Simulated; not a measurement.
# C2Si4Na4, PBE: a self-consistent calculation at fixed positions

Program: an electronic-structure code (development build), plane waves with its own PAW datasets. The cell is a known structure type with other elements put in, at an estimated volume. It was generated, and needn't be a real material.

## Input

Lengths are in Å, energies in eV and positions fractional. Keys for the starting density, mixing and convergence are left out.

```yaml
crystal:
  lattice:
    - [5.144251, 0.0, 0.0]
    - [0.0, 5.144251, 0.0]
    - [0.0, 0.0, 8.831447]
  atoms:
    - { symbol: C, position: [0.0, 0.5, 0.2184] }
    - { symbol: C, position: [0.5, 0.0, 0.7816] }
    - { symbol: Si, position: [0.2424, 0.5, 0.0501] }
    - { symbol: Si, position: [0.5, 0.7576, 0.9499] }
    - { symbol: Si, position: [0.7576, 0.5, 0.0501] }
    - { symbol: Si, position: [0.5, 0.2424, 0.9499] }
    - { symbol: Na, position: [0.0, 0.0, 0.5] }
    - { symbol: Na, position: [0.5, 0.5, 0.5] }
    - { symbol: Na, position: [0.5, 0.0, 0.2113] }
    - { symbol: Na, position: [0.0, 0.5, 0.7887] }
kpoints:
  mp_grid: { grid: [4, 4, 2], shift: [0.0, 0.0, 0.5] }
magnetization:
  spin_polarized: false
scf:
  occupations: { method: fermi_dirac, width: 0.1271 }
  lower_state_search: "off"
hamiltonian:
  pseudopotentials: { kind: paw }
  xc: pbe
basis:
  ecutwfc: 420
```

## Result

- Free energy: -8981.2194 eV per cell, -898.1219 eV per atom (its zero depends on the PAW datasets)
- Energy extrapolated to zero smearing: -8981.0637 eV per cell
- Valence electrons: 60
- k-points at the start of the run: 6
- Spin: not polarised

Electrons near each atom are the smooth valence density's integral over a sphere (radii in Å: C 1.06, Si 1.40, Na 1.40). The spheres may overlap, only waves up to 11 Å⁻¹ are summed, and the values aren't ionic charges.

| Atom | Electrons |
|---|---|
| C 1 | 3.54 |
| C 2 | 3.54 |
| Si 3 | 4.20 |
| Si 4 | 4.20 |
| Si 5 | 4.20 |
| Si 6 | 4.20 |
| Na 7 | 8.16 |
| Na 8 | 8.16 |
| Na 9 | 8.34 |
| Na 10 | 8.34 |

Long-wave Fourier components of the smooth valence density, as its integral over the cell times exp(-iG·r), in electrons:

| h k l | d, Å | Re | Im |
|---|---|---|---|
| 0 0 1 | 8.831 | 1.89 | 0.00 |
| 0 1 0 | 5.144 | -4.91 | 0.00 |
| 1 0 0 | 5.144 | -4.91 | 0.00 |
| 0 1 1 | 4.445 | -4.15 | -6.69 |
| 0 1 -1 | 4.445 | -4.15 | 6.69 |
| 1 0 1 | 4.445 | -4.15 | 6.69 |
| 1 0 -1 | 4.445 | -4.15 | -6.69 |
| 0 0 2 | 4.416 | 3.06 | 0.00 |
| 1 1 0 | 3.638 | -5.99 | 0.00 |
| 1 -1 0 | 3.638 | -5.99 | 0.00 |
| 1 1 1 | 3.363 | -18.3 | 0.00 |
| 1 1 -1 | 3.363 | -18.3 | 0.00 |
| 1 -1 1 | 3.363 | -18.3 | 0.00 |
| 1 -1 -1 | 3.363 | -18.3 | 0.00 |

This state isn't known to be the ground state.
